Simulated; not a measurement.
# Sr2Cu2Bi2, a composed functional: a self-consistent calculation at fixed positions

Program: an electronic-structure code (development build), plane waves with its own PAW datasets. The cell is a known structure type with other elements put in, at an estimated volume. It was generated, and needn't be a real material.

## Input

Lengths are in Å, energies in eV and positions fractional. Keys for the starting density, mixing and convergence are left out.

```yaml
crystal:
  lattice:
    - [4.770418, 0.0, 0.0]
    - [-2.385209, 4.131303, 0.0]
    - [0.0, 0.0, 8.296379]
  atoms:
    - { symbol: Sr, position: [0.0, 0.0, 0.0] }
    - { symbol: Sr, position: [0.0, 0.0, 0.5] }
    - { symbol: Cu, position: [0.3333, 0.6667, 0.25], spin: 1.0 }
    - { symbol: Cu, position: [0.6666, 0.3333, 0.75], spin: 1.0 }
    - { symbol: Bi, position: [0.3333, 0.6667, 0.75] }
    - { symbol: Bi, position: [0.6666, 0.3333, 0.25] }
kpoints:
  mp_grid: { grid: [3, 3, 1], shift: [0, 0, 0] }
magnetization:
  spin_polarized: true
scf:
  occupations: { method: cold, width: 0.0929 }
hamiltonian:
  pseudopotentials: { kind: paw }
  xc:
    exchange: pbe
    correlation: pbe
    exx: { coeff: 0.482, omega: 0.324 }
basis:
  ecutwfc: 420
```

## Result

The hybrid ran on the mesh above. Its free energy and density were then corrected to a 4×4×2 mesh, by adding the change that a PBE run showed between the two meshes.

- Free energy: -45157.1561 eV per cell, -7526.1927 eV per atom (its zero depends on the PAW datasets)
- Valence electrons: 88
- k-points at the start of the run: 4
- Spin: collinear, with every site's spin moment under 0.01 μB

Electrons near each atom are the smooth valence density's integral over a sphere (radii in Å: Sr 1.40, Cu 1.40, Bi 1.40). The spheres may overlap, only waves up to 11 Å⁻¹ are summed, and the values aren't ionic charges.

| Atom | Electrons |
|---|---|
| Sr 1 | 7.98 |
| Sr 2 | 7.98 |
| Cu 3 | 18.40 |
| Cu 4 | 18.40 |
| Bi 5 | 13.05 |
| Bi 6 | 13.05 |

Long-wave Fourier components of the smooth valence density, as its integral over the cell times exp(-iG·r), in electrons:

| h k l | d, Å | Re | Im |
|---|---|---|---|
| 0 0 2 | 4.148 | -41.4 | 0.00 |
| 1 0 0 | 4.131 | -14.6 | -0.01 |
| 1 -1 0 | 4.131 | -14.6 | -0.01 |
| 0 1 0 | 4.131 | -14.5 | 0.00 |
| 1 0 1 | 3.698 | -10.6 | 0.00 |
| 1 0 -1 | 3.698 | 10.6 | 0.00 |
| 1 -1 1 | 3.698 | 10.6 | 0.00 |
| 1 -1 -1 | 3.698 | -10.6 | 0.00 |
| 0 1 1 | 3.698 | 10.6 | 0.00 |
| 0 1 -1 | 3.698 | -10.6 | 0.00 |
| 1 0 2 | 2.927 | 31.2 | 0.01 |
| 1 0 -2 | 2.927 | 31.2 | 0.01 |
| 1 -1 2 | 2.927 | 31.2 | 0.01 |
| 1 -1 -2 | 2.927 | 31.2 | 0.01 |

This state isn't known to be the ground state.
